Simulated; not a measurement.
# Pt4Zr4In4, RPBE: a self-consistent calculation at fixed positions

Program: an electronic-structure code (development build), plane waves with its own PAW datasets. The cell is a known structure type with other elements put in, at an estimated volume. It was generated, and needn't be a real material.

## Input

Lengths are in Å, energies in eV and positions fractional. Keys for the starting density, mixing and convergence are left out.

```yaml
crystal:
  lattice:
    - [6.901086, 0.0, 0.0]
    - [0.0, 4.120274, 0.0]
    - [0.0, 0.0, 7.944526]
  atoms:
    - { symbol: Pt, position: [0.14473, 0.25, 0.06331] }
    - { symbol: Pt, position: [0.35527, 0.75, 0.56331] }
    - { symbol: Pt, position: [0.64473, 0.25, 0.43669] }
    - { symbol: Pt, position: [0.85527, 0.75, 0.93669] }
    - { symbol: Zr, position: [0.02709, 0.25, 0.68275] }
    - { symbol: Zr, position: [0.47291, 0.75, 0.18275] }
    - { symbol: Zr, position: [0.52709, 0.25, 0.81725] }
    - { symbol: Zr, position: [0.97291, 0.75, 0.31725] }
    - { symbol: In, position: [0.25502, 0.25, 0.3786] }
    - { symbol: In, position: [0.24498, 0.75, 0.8786] }
    - { symbol: In, position: [0.75502, 0.25, 0.1214] }
    - { symbol: In, position: [0.74498, 0.75, 0.6214] }
kpoints:
  mp_grid: { grid: [3, 5, 3], shift: [0.0, 0.0, 0.0] }
magnetization:
  spin_polarized: false
scf:
  occupations: { method: methfessel_paxton, width: 0.0668 }
  lower_state_search: "off"
hamiltonian:
  pseudopotentials: { kind: paw }
  xc: rpbe
basis:
  ecutwfc: 420
```

## Result

- Free energy: -89339.8914 eV per cell, -7444.9909 eV per atom (its zero depends on the PAW datasets)
- Energy extrapolated to zero smearing: -89339.8909 eV per cell
- Valence electrons: 172
- k-points at the start of the run: 12
- Spin: not polarised

Electrons near each atom are the smooth valence density's integral over a sphere (radii in Å: Pt 1.40, Zr 1.40, In 1.40). The spheres may overlap, only waves up to 11 Å⁻¹ are summed, and the values aren't ionic charges.

| Atom | Electrons |
|---|---|
| Pt 1 | 17.09 |
| Pt 2 | 17.09 |
| Pt 3 | 17.09 |
| Pt 4 | 17.09 |
| Zr 5 | 9.96 |
| Zr 6 | 9.96 |
| Zr 7 | 9.96 |
| Zr 8 | 9.96 |
| In 9 | 11.98 |
| In 10 | 11.98 |
| In 11 | 11.98 |
| In 12 | 11.98 |

Long-wave Fourier components of the smooth valence density, as its integral over the cell times exp(-iG·r), in electrons:

| h k l | d, Å | Re | Im |
|---|---|---|---|
| 1 0 1 | 5.210 | 20.2 | 0.00 |
| 1 0 -1 | 5.210 | 20.2 | 0.00 |
| 0 0 2 | 3.972 | 18.7 | 0.00 |
| 0 1 1 | 3.658 | -17.9 | 0.00 |
| 0 1 -1 | 3.658 | 17.9 | 0.00 |
| 2 0 0 | 3.450 | -20.1 | 0.00 |
| 1 0 2 | 3.443 | 2.84 | 0.00 |
| 1 0 -2 | 3.443 | -2.84 | 0.00 |
| 1 1 1 | 3.232 | -8.74 | 0.00 |
| 1 1 -1 | 3.232 | -8.74 | 0.00 |
| 1 -1 1 | 3.232 | 8.74 | 0.00 |
| 1 -1 -1 | 3.232 | 8.74 | 0.00 |
| 2 0 1 | 3.165 | -8.20 | 0.00 |
| 2 0 -1 | 3.165 | 8.20 | 0.00 |

This state isn't known to be the ground state.
